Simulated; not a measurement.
# O6Cs4C2, a composed functional: a self-consistent calculation at fixed positions

Program: an electronic-structure code (development build), plane waves with its own PAW datasets. The cell is a known structure type with other elements put in, at an estimated volume, with no exact symmetry. It was generated, and needn't be a real material.

## Input

Lengths are in Å, energies in eV and positions fractional. Keys for the starting density, mixing and convergence are left out.

```yaml
crystal:
  lattice:
    - [6.04477579, -0.00125973, -0.03960859]
    - [3.02348904, -5.31777395, 0.02302795]
    - [0.93374095, 0.05999219, -7.54226239]
  atoms:
    - { symbol: O, position: [0.21357, 0.601772, 0.23039] }
    - { symbol: O, position: [0.800338, 0.424763, 0.742151] }
    - { symbol: Cs, position: [0.331818, 0.335549, 0.754389] }
    - { symbol: Cs, position: [0.663645, 0.684187, 0.23603] }
    - { symbol: O, position: [0.574346, 0.220443, 0.281064] }
    - { symbol: O, position: [0.212141, 0.21226, 0.206873] }
    - { symbol: O, position: [0.413778, 0.791333, 0.709301] }
    - { symbol: O, position: [0.780354, 0.785444, 0.798458] }
    - { symbol: Cs, position: [0.009624, 0.977128, 0.522359] }
    - { symbol: Cs, position: [0.977252, 0.024694, 0.012538] }
    - { symbol: C, position: [0.359604, 0.311872, 0.245179] }
    - { symbol: C, position: [0.662451, 0.668203, 0.75532] }
kpoints:
  mp_grid: { grid: [4, 4, 3], shift: [0.0, 0.0, 0.0] }
magnetization:
  spin_polarized: false
scf:
  occupations: { method: methfessel_paxton, width: 0.0534 }
hamiltonian:
  pseudopotentials: { kind: paw }
  xc:
    exchange: { pbe: { weight: 1.0, kappa: 1.121, mu: 0.1446 } }
    correlation: { pbe: 1.0 }
basis:
  ecutwfc: 420
```

## Result

- Free energy: -26267.9468 eV per cell, -2188.9956 eV per atom (its zero depends on the PAW datasets)
- Energy extrapolated to zero smearing: -26267.9468 eV per cell
- Valence electrons: 80
- k-points at the start of the run: 26
- Spin: not polarised

Electrons near each atom are the smooth valence density's integral over a sphere (radii in Å: O 0.95, Cs 1.40, C 1.06). The spheres may overlap, only waves up to 11 Å⁻¹ are summed, and the values aren't ionic charges.

| Atom | Electrons |
|---|---|
| O 1 | 5.64 |
| O 2 | 5.91 |
| Cs 3 | 6.72 |
| Cs 4 | 6.72 |
| O 5 | 6.06 |
| O 6 | 5.80 |
| O 7 | 5.78 |
| O 8 | 5.89 |
| Cs 9 | 6.74 |
| Cs 10 | 6.75 |
| C 11 | 5.40 |
| C 12 | 5.48 |

Long-wave Fourier components of the smooth valence density, as its integral over the cell times exp(-iG·r), in electrons:

| h k l | d, Å | Re | Im |
|---|---|---|---|
| 0 0 1 | 7.535 | 2.29 | 0.37 |
| 0 1 0 | 5.317 | -0.64 | 0.97 |
| 1 1 0 | 5.227 | -1.15 | 0.04 |
| 1 0 0 | 5.216 | -1.89 | 0.10 |
| 1 0 1 | 4.553 | -8.27 | 2.05 |
| 1 1 1 | 4.523 | 8.15 | -0.25 |
| 0 1 -1 | 4.377 | 9.92 | -0.13 |
| 0 1 1 | 4.312 | -10.8 | -1.53 |
| 1 1 -1 | 4.098 | -15.4 | 1.19 |
| 1 0 -1 | 4.066 | 13.3 | -0.34 |
| 0 0 2 | 3.768 | -33.0 | -4.44 |
| 1 0 2 | 3.245 | 8.76 | -0.81 |
| 1 1 2 | 3.221 | 8.76 | -1.74 |
| 0 1 -2 | 3.098 | 15.0 | -0.08 |

This state isn't known to be the ground state.
